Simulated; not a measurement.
# Co6MgP4, a composed functional: a self-consistent calculation at fixed positions

Program: an electronic-structure code (development build), plane waves with its own PAW datasets. The cell is a slab in vacuum. It was generated, and needn't be a real material.

## Input

Lengths are in Å, energies in eV and positions fractional. Keys for the starting density, mixing and convergence are left out.

```yaml
crystal:
  lattice:
    - [6.538119, 0.0, 0.0]
    - [0.136189, 3.435434, 0.0]
    - [0.0, 0.0, 22.35706859]
  atoms:
    - { symbol: Co, position: [0.203362, 0.016555, 0.51377748] }
    - { symbol: Co, position: [0.983148, 0.988005, 0.61980704] }
    - { symbol: Co, position: [0.783532, 0.008433, 0.51419411] }
    - { symbol: Co, position: [0.713779, 0.49025, 0.42748052] }
    - { symbol: Co, position: [0.504241, 0.488693, 0.5358771] }
    - { symbol: Co, position: [0.305705, 0.507762, 0.43163399] }
    - { symbol: Mg, position: [0.020332, 0.993336, 0.38019296] }
    - { symbol: P, position: [0.776989, 0.512481, 0.58759002] }
    - { symbol: P, position: [0.015714, 0.529189, 0.4725538] }
    - { symbol: P, position: [0.20559, 0.502126, 0.58647369] }
    - { symbol: P, position: [0.518378, 0.020081, 0.46092263] }
kpoints:
  mp_grid: { grid: [3, 5, 1], shift: [0.0, 0.5, 0.0] }
magnetization:
  spin_polarized: false
scf:
  occupations: { method: fermi_dirac }
  lower_state_search: "off"
hamiltonian:
  pseudopotentials: { kind: paw }
  xc: { exchange: { rpbe: 0.39, slater: 0.61 }, correlation: pbe }
efield:
  axis: 3
  dipole_correction: true
  amplitude: -0.234
basis:
  ecutwfc: 420
```

## Result

- Free energy: -35252.6324 eV per cell, -3204.7848 eV per atom (its zero depends on the PAW datasets)
- Energy extrapolated to zero smearing: -35252.4625 eV per cell
- Valence electrons: 132
- k-points at the start of the run: 8
- Spin: not polarised

Electrons near each atom are the smooth valence density's integral over a sphere (radii in Å: Co 1.39, Mg 1.40, P 1.39). The spheres may overlap, only waves up to 11 Å⁻¹ are summed, and the values aren't ionic charges.

| Atom | Electrons |
|---|---|
| Co 1 | 17.18 |
| Co 2 | 16.71 |
| Co 3 | 17.24 |
| Co 4 | 16.93 |
| Co 5 | 17.16 |
| Co 6 | 17.07 |
| Mg 7 | 8.87 |
| P 8 | 4.83 |
| P 9 | 5.17 |
| P 10 | 4.65 |
| P 11 | 5.34 |

Long-wave Fourier components of the smooth valence density, as its integral over the cell times exp(-iG·r), in electrons:

| h k l | d, Å | Re | Im |
|---|---|---|---|
| 0 0 1 | 22.357 | -118 | 0.19 |
| 0 0 2 | 11.178 | 83.0 | 1.19 |
| 0 0 3 | 7.452 | -41.5 | -4.02 |
| 1 0 0 | 6.533 | 9.32 | 2.00 |
| 1 0 1 | 6.271 | -5.25 | 5.26 |
| 1 0 -1 | 6.271 | -2.24 | -8.40 |
| 1 0 2 | 5.640 | -7.06 | -9.53 |
| 1 0 -2 | 5.640 | -11.4 | 10.5 |
| 0 0 4 | 5.589 | 9.10 | 6.11 |
| 1 0 3 | 4.913 | 19.1 | 8.66 |
| 1 0 -3 | 4.913 | 22.6 | -7.08 |
| 0 0 5 | 4.471 | 6.07 | -4.37 |
| 1 0 4 | 4.247 | -22.3 | -3.22 |
| 1 0 -4 | 4.247 | -23.6 | -0.13 |

This state isn't known to be the ground state.
